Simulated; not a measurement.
# O2V, r2SCAN: a self-consistent calculation at fixed positions

Program: an electronic-structure code (development build), plane waves with its own PAW datasets. The system is an isolated atom, molecule or cluster in a periodic box.

## Input

Lengths are in Å, energies in eV and positions fractional. Keys for the starting density, mixing and convergence are left out.

```yaml
crystal:
  lattice:
    - [12.173346, 0.0, 0.0]
    - [0.0, 12.173346, 0.0]
    - [0.0, 0.0, 12.173346]
  atoms:
    - { symbol: O, position: [0.5, 0.5, 0.5] }
    - { symbol: V, position: [0.500023253, 0.371643268, 0.453511153] }
    - { symbol: O, position: [0.611148574, 0.30748504, 0.5] }
kpoints:
  mp_grid: { grid: [1, 1, 1], shift: [0.0, 0.0, 0.0] }
magnetization:
  spin_polarized: false
scf:
  occupations: { method: fermi_dirac, width: 0.0696 }
  lower_state_search: "off"
hamiltonian:
  pseudopotentials: { kind: paw }
  xc: r2scan
basis:
  ecutwfc: 500
```

## Result

- Free energy: -4050.6368 eV per cell, -1350.2123 eV per atom (its zero depends on the PAW datasets)
- Energy extrapolated to zero smearing: -4050.5884 eV per cell
- Valence electrons: 25
- k-points at the start of the run: 1
- Spin: not polarised

Electrons near each atom are the smooth valence density's integral over a sphere (radii in Å: O 0.95, V 1.40). The spheres may overlap, only waves up to 11 Å⁻¹ are summed, and the values aren't ionic charges.

| Atom | Electrons |
|---|---|
| O 1 | 5.61 |
| V 2 | 13.47 |
| O 3 | 5.61 |

Long-wave Fourier components of the smooth valence density, as its integral over the cell times exp(-iG·r), in electrons:

| h k l | d, Å | Re | Im |
|---|---|---|---|
| 0 0 1 | 12.173 | -23.9 | -3.30 |
| 0 1 0 | 12.173 | -16.7 | -14.3 |
| 1 0 0 | 12.173 | -22.9 | 4.16 |
| 0 1 1 | 8.608 | 13.7 | 15.9 |
| 0 1 -1 | 8.608 | 18.2 | 11.4 |
| 1 0 1 | 8.608 | 21.9 | -0.82 |
| 1 0 -1 | 8.608 | 21.8 | -7.26 |
| 1 1 0 | 8.608 | 19.6 | 11.2 |
| 1 -1 0 | 8.608 | 12.0 | -14.1 |
| 1 1 1 | 7.028 | -16.6 | -12.9 |
| 1 1 -1 | 7.028 | -20.9 | -8.35 |
| 1 -1 1 | 7.028 | -13.6 | 11.3 |
| 1 -1 -1 | 7.028 | -9.10 | 15.5 |
| 0 0 2 | 6.087 | 20.9 | 5.88 |

This state isn't known to be the ground state.
